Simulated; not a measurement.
# La2Cu2O2S2, a composed functional: a self-consistent calculation at fixed positions

Program: an electronic-structure code (development build), plane waves with its own PAW datasets. The cell is a known structure type with other elements put in, then strained and with its atoms displaced. It was generated, and needn't be a real material.

## Input

Lengths are in Å, energies in eV and positions fractional. Keys for the starting density, mixing and convergence are left out.

```yaml
crystal:
  lattice:
    - [3.970364, -0.000154, -7.0e-06]
    - [-0.000154, 3.969938, 1.9e-05]
    - [-1.5e-05, 4.0e-05, 8.535732]
  atoms:
    - { symbol: La, position: [0.274217, 0.199932, 0.142813] }
    - { symbol: La, position: [0.702287, 0.703093, 0.857561] }
    - { symbol: Cu, position: [0.234834, 0.750764, 0.538108] }
    - { symbol: Cu, position: [0.719526, 0.207924, 0.48169] }
    - { symbol: O, position: [0.212309, 0.780076, 0.005716] }
    - { symbol: O, position: [0.777407, 0.28142, 0.014522] }
    - { symbol: S, position: [0.220415, 0.242751, 0.680492] }
    - { symbol: S, position: [0.781003, 0.781385, 0.351608] }
kpoints:
  mp_grid: { grid: [5, 5, 2], shift: [0.0, 0.0, 0.5] }
magnetization:
  spin_polarized: false
scf:
  occupations: { method: fermi_dirac, width: 0.0204 }
  lower_state_search: "off"
hamiltonian:
  pseudopotentials: { kind: paw }
  xc:
    exchange: { pbe: { weight: 1.0, kappa: 0.482, mu: 0.223 } }
    correlation: pbe
basis:
  ecutwfc: 420
```

## Result

- Free energy: -28662.4716 eV per cell, -3582.8090 eV per atom (its zero depends on the PAW datasets)
- Energy extrapolated to zero smearing: -28662.4716 eV per cell
- Valence electrons: 84
- k-points at the start of the run: 25
- Spin: not polarised

Electrons near each atom are the smooth valence density's integral over a sphere (radii in Å: La 1.40, Cu 1.40, O 0.95, S 1.32). The spheres may overlap, only waves up to 11 Å⁻¹ are summed, and the values aren't ionic charges.

| Atom | Electrons |
|---|---|
| La 1 | 8.51 |
| La 2 | 8.36 |
| Cu 3 | 18.63 |
| Cu 4 | 18.76 |
| O 5 | 5.77 |
| O 6 | 5.76 |
| S 7 | 5.42 |
| S 8 | 5.57 |

Long-wave Fourier components of the smooth valence density, as the integral over the cell of the density times exp(-iG·r), in electrons:

| h k l | d, Å | Re | Im |
|---|---|---|---|
| 0 0 1 | 8.536 | -18.0 | 2.02 |
| 0 0 2 | 4.268 | 34.6 | -4.40 |
| 1 0 0 | 3.970 | -0.65 | -0.38 |
| 0 1 0 | 3.970 | 5.32 | 0.51 |
| 1 0 -1 | 3.600 | -2.09 | -0.79 |
| 1 0 1 | 3.600 | 4.90 | -0.75 |
| 0 1 1 | 3.600 | -12.4 | -4.04 |
| 0 1 -1 | 3.600 | 3.18 | 2.56 |
| 1 0 -2 | 2.907 | 21.1 | 3.85 |
| 1 0 2 | 2.907 | -20.5 | 0.04 |
| 0 1 2 | 2.907 | 1.42 | -0.69 |
| 0 1 -2 | 2.907 | 5.53 | 1.16 |
| 0 0 3 | 2.845 | -17.6 | 1.45 |
| 1 -1 0 | 2.807 | -25.0 | -3.55 |

This state isn't known to be the ground state.
